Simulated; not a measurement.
# Cu2O4Ag2, PBEsol: a self-consistent calculation at fixed positions

Program: an electronic-structure code (development build), plane waves with its own PAW datasets. The cell matches entry 3000419 of the Crystallography Open Database, at 1.023 times its volume per atom.

## Input

Lengths are in Å, energies in eV and positions fractional. Keys for the starting density, mixing and convergence are left out.

```yaml
crystal:
  lattice:
    - [3.06173096, 0.0, 0.0]
    - [-1.53086548, 2.65153558, 0.0]
    - [0.0, 0.0, 12.48771149]
  atoms:
    - { symbol: Cu, position: [0.0, 0.0, 0.0] }
    - { symbol: Cu, position: [0.0, 0.0, 0.5] }
    - { symbol: O, position: [0.33333, 0.66667, 0.08333] }
    - { symbol: O, position: [0.66667, 0.33333, 0.58333] }
    - { symbol: O, position: [0.33333, 0.66667, 0.41667] }
    - { symbol: O, position: [0.66667, 0.33333, 0.91667] }
    - { symbol: Ag, position: [0.33333, 0.66667, 0.25] }
    - { symbol: Ag, position: [0.66667, 0.33333, 0.75] }
kpoints:
  mp_grid: { grid: [7, 7, 2], shift: [0.0, 0.0, 0.5] }
magnetization:
  spin_polarized: false
scf:
  occupations: { method: fermi_dirac }
  lower_state_search: "off"
hamiltonian:
  pseudopotentials: { kind: paw }
  xc: pbesol
basis:
  ecutwfc: 420
```

## Result

- Free energy: -30457.7453 eV per cell, -3807.2182 eV per atom (its zero depends on the PAW datasets)
- Energy extrapolated to zero smearing: -30457.6216 eV per cell
- Valence electrons: 100
- k-points at the start of the run: 8
- Spin: not polarised

Electrons near each atom are the smooth valence density's integral over a sphere (radii in Å: Cu 1.40, O 0.95, Ag 1.40). The spheres may overlap, only waves up to 11 Å⁻¹ are summed, and the values aren't ionic charges.

| Atom | Electrons |
|---|---|
| Cu 1 | 18.85 |
| Cu 2 | 18.85 |
| O 3 | 5.55 |
| O 4 | 5.55 |
| O 5 | 5.55 |
| O 6 | 5.55 |
| Ag 7 | 18.06 |
| Ag 8 | 18.06 |

Long-wave Fourier components of the smooth valence density, as the integral over the cell of the density times exp(-iG·r), in electrons:

| h k l | d, Å | Re | Im |
|---|---|---|---|
| 0 0 2 | 6.244 | 12.3 | 0.00 |
| 0 0 4 | 3.122 | 46.2 | 0.00 |
| 1 0 0 | 2.651 | 7.76 | 0.00 |
| 1 -1 0 | 2.651 | 7.76 | 0.00 |
| 0 1 0 | 2.651 | 7.76 | 0.00 |
| 0 1 1 | 2.594 | 26.1 | 0.00 |
| 0 1 -1 | 2.594 | -26.1 | 0.00 |
| 1 0 1 | 2.594 | -26.1 | 0.00 |
| 1 0 -1 | 2.594 | 26.1 | 0.00 |
| 1 -1 1 | 2.594 | 26.1 | 0.00 |
| 1 -1 -1 | 2.594 | -26.1 | 0.00 |
| 1 0 2 | 2.441 | 32.8 | 0.00 |
| 1 0 -2 | 2.441 | 32.8 | 0.00 |
| 1 -1 2 | 2.441 | 32.8 | 0.00 |

This state isn't known to be the ground state.
